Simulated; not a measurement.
# S2, PBE: a self-consistent calculation at fixed positions

Program: an electronic-structure code (development build), plane waves with its own PAW datasets. The cell is a known structure type with other elements put in, then strained and with its atoms displaced. It was generated, and needn't be a real material.

## Input

Lengths are in Å, energies in eV and positions fractional. Keys for the starting density, mixing and convergence are left out.

```yaml
crystal:
  lattice:
    - [1.776122, 2.890489, -0.108572]
    - [-1.600962, 2.78936, -0.076257]
    - [-0.052153, -0.172221, 5.167457]
  atoms:
    - { symbol: S, position: [0.333838, 0.430706, 0.212953] }
    - { symbol: S, position: [0.712555, 0.701383, 0.741601] }
kpoints:
  mp_grid: { grid: [6, 6, 4], shift: [0.0, 0.5, 0.5] }
magnetization:
  spin_polarized: false
scf:
  occupations: { method: fermi_dirac }
  lower_state_search: "off"
hamiltonian:
  pseudopotentials: { kind: paw }
  xc: pbe
basis:
  ecutwfc: 420
```

## Result

- Free energy: -1800.7151 eV per cell, -900.3576 eV per atom (its zero depends on the PAW datasets)
- Energy extrapolated to zero smearing: -1800.6650 eV per cell
- Valence electrons: 12
- k-points at the start of the run: 72
- Spin: not polarised

Electrons near each atom are the smooth valence density's integral over a sphere (radii in Å: S 1.32). The spheres may overlap, only waves up to 11 Å⁻¹ are summed, and the values aren't ionic charges.

| Atom | Electrons |
|---|---|
| S 1 | 4.70 |
| S 2 | 4.70 |

Long-wave Fourier components of the smooth valence density, as its integral over the cell times exp(-iG·r), in electrons:

| h k l | d, Å | Re | Im |
|---|---|---|---|
| 0 0 1 | 5.159 | 0.79 | 0.11 |
| 1 0 0 | 2.977 | -1.75 | 0.26 |
| 1 1 0 | 2.832 | -1.67 | 1.05 |
| 0 1 0 | 2.824 | -2.62 | 1.16 |
| 1 0 -1 | 2.635 | 3.17 | -0.94 |
| 0 0 2 | 2.579 | -3.41 | -1.00 |
| 1 1 -1 | 2.553 | -2.46 | 2.09 |
| 1 0 1 | 2.525 | -3.26 | 0.01 |
| 0 1 -1 | 2.497 | 1.91 | -1.19 |
| 0 1 1 | 2.458 | -2.44 | 0.68 |
| 1 1 1 | 2.417 | 2.34 | -1.04 |
| 1 0 -2 | 1.998 | 0.75 | -0.34 |
| 1 1 -2 | 1.972 | 0.27 | -0.30 |
| 0 1 -2 | 1.922 | 0.76 | -0.64 |

This state isn't known to be the ground state.
